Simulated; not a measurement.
# Na4Ag2Sb2, a composed functional: a self-consistent calculation at fixed positions

Program: an electronic-structure code (development build), plane waves with its own PAW datasets. The cell is strained, with displaced atoms. It was generated, and needn't be a real material.

## Input

Lengths are in Å, energies in eV and positions fractional. Keys for the starting density, mixing and convergence are left out.

```yaml
crystal:
  lattice:
    - [4.644431, 4.060035, 0.007759]
    - [4.569976, -3.972494, 0.104273]
    - [-0.069604, 0.070501, -5.961462]
  atoms:
    - { symbol: Na, position: [0.718692, 0.959196, 0.756909] }
    - { symbol: Na, position: [0.362007, 0.039492, 0.27552] }
    - { symbol: Na, position: [0.952306, 0.684541, 0.220427] }
    - { symbol: Na, position: [0.027194, 0.322196, 0.74701] }
    - { symbol: Ag, position: [0.53838, 0.509078, 0.971385] }
    - { symbol: Ag, position: [0.543955, 0.499708, 0.491915] }
    - { symbol: Sb, position: [0.188391, 0.818063, 0.743196] }
    - { symbol: Sb, position: [0.789117, 0.205232, 0.243329] }
kpoints:
  mp_grid: { grid: [2, 2, 2], shift: [0, 0, 0] }
magnetization:
  spin_polarized: false
scf:
  occupations: { method: cold, width: 0.0479 }
hamiltonian:
  pseudopotentials: { kind: paw }
  xc: { preset: r2scan0, exx: 0.18 }
basis:
  ecutwfc: 500
```

## Result

The hybrid ran on the mesh above. Its free energy and density were then corrected to a 3×3×3 mesh, by adding the change that an r2SCAN run showed between the two meshes.

- Free energy: -34161.9110 eV per cell, -4270.2389 eV per atom (its zero depends on the PAW datasets)
- Valence electrons: 104
- k-points at the start of the run: 8
- Spin: not polarised

Electrons near each atom are the smooth valence density's integral over a sphere (radii in Å: Na 1.40, Ag 1.40, Sb 1.40). The spheres may overlap, only waves up to 11 Å⁻¹ are summed, and the values aren't ionic charges.

| Atom | Electrons |
|---|---|
| Na 1 | 8.25 |
| Na 2 | 8.22 |
| Na 3 | 8.22 |
| Na 4 | 8.23 |
| Ag 5 | 18.00 |
| Ag 6 | 18.06 |
| Sb 7 | 13.10 |
| Sb 8 | 13.20 |

Long-wave Fourier components of the smooth valence density, as the integral over the cell of the density times exp(-iG·r), in electrons:

| h k l | d, Å | Re | Im |
|---|---|---|---|
| 1 0 0 | 6.111 | -15.9 | 12.0 |
| 0 1 0 | 5.996 | -16.1 | 0.50 |
| 0 0 1 | 5.959 | 0.14 | 2.43 |
| 1 1 0 | 4.606 | 34.9 | -6.98 |
| 0 1 -1 | 4.300 | 10.6 | 2.44 |
| 1 0 1 | 4.271 | 13.5 | 5.28 |
| 1 0 -1 | 4.261 | -9.73 | -1.27 |
| 0 1 1 | 4.157 | -12.6 | 1.06 |
| 1 -1 0 | 4.015 | 6.26 | -8.92 |
| 1 1 -1 | 3.687 | -2.26 | -2.94 |
| 1 1 1 | 3.602 | 1.65 | 6.51 |
| 1 -1 1 | 3.368 | -13.8 | 7.45 |
| 1 -1 -1 | 3.293 | 14.6 | -4.00 |
| 2 0 0 | 3.056 | 12.6 | -9.21 |

This state isn't known to be the ground state.
